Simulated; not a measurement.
# MgOsF5, r2SCAN: a self-consistent calculation at fixed positions

Program: an electronic-structure code (development build), plane waves with its own PAW datasets. The cell is a known structure type with other elements put in, at an estimated volume. It was generated, and needn't be a real material.

## Input

Lengths are in Å, energies in eV and positions fractional. Keys for the starting density, mixing and convergence are left out.

```yaml
crystal:
  lattice:
    - [0.0, 0.0, 3.5779699]
    - [3.66986806, -3.09171787, 1.78898495]
    - [3.66986806, 3.09171787, -1.78898495]
  atoms:
    - { symbol: Mg, position: [0.0, 0.0, 0.0] }
    - { symbol: Os, position: [0.0, 0.5, 0.5] }
    - { symbol: F, position: [0.0, 0.74, 0.74] }
    - { symbol: F, position: [0.0, 0.26, 0.26] }
    - { symbol: F, position: [0.5, 0.5, 0.5] }
    - { symbol: F, position: [0.71, 0.79, 0.21] }
    - { symbol: F, position: [0.29, 0.21, 0.79] }
kpoints:
  mp_grid: { grid: [6, 4, 4], shift: [0.5, 0.0, 0.0] }
magnetization:
  spin_polarized: false
scf:
  occupations: { method: fermi_dirac }
  lower_state_search: "off"
hamiltonian:
  pseudopotentials: { kind: paw }
  xc: r2scan
basis:
  ecutwfc: 500
```

## Result

- Free energy: -17370.0603 eV per cell, -2481.4372 eV per atom (its zero depends on the PAW datasets)
- Energy extrapolated to zero smearing: -17370.0076 eV per cell
- Valence electrons: 61
- k-points at the start of the run: 30
- Spin: not polarised

Electrons near each atom are the smooth valence density's integral over a sphere (radii in Å: Mg 1.40, Os 1.40, F 0.96). The spheres may overlap, only waves up to 11 Å⁻¹ are summed, and the values aren't ionic charges.

| Atom | Electrons |
|---|---|
| Mg 1 | 9.38 |
| Os 2 | 17.73 |
| F 3 | 6.96 |
| F 4 | 6.96 |
| F 5 | 7.06 |
| F 6 | 6.92 |
| F 7 | 6.92 |

Long-wave Fourier components of the smooth valence density, as its integral over the cell times exp(-iG·r), in electrons:

| h k l | d, Å | Re | Im |
|---|---|---|---|
| 0 0 1 | 4.729 | -8.09 | 0.00 |
| 0 1 0 | 4.729 | -8.09 | 0.00 |
| 0 1 1 | 3.670 | 24.2 | 0.00 |
| 1 0 -1 | 3.216 | -8.99 | 0.00 |
| 1 1 0 | 3.216 | -8.99 | 0.00 |
| 1 0 0 | 3.097 | 19.4 | 0.00 |
| 1 1 -1 | 3.097 | 19.4 | 0.00 |
| 0 1 -1 | 3.092 | 23.4 | 0.00 |
| 1 0 -2 | 2.367 | -3.11 | 0.00 |
| 1 1 1 | 2.367 | -3.11 | 0.00 |
| 1 2 0 | 2.367 | -3.11 | 0.00 |
| 1 -1 -1 | 2.367 | -3.11 | 0.00 |
| 0 0 2 | 2.365 | 0.36 | 0.00 |
| 0 2 0 | 2.365 | 0.36 | 0.00 |

This state isn't known to be the ground state.
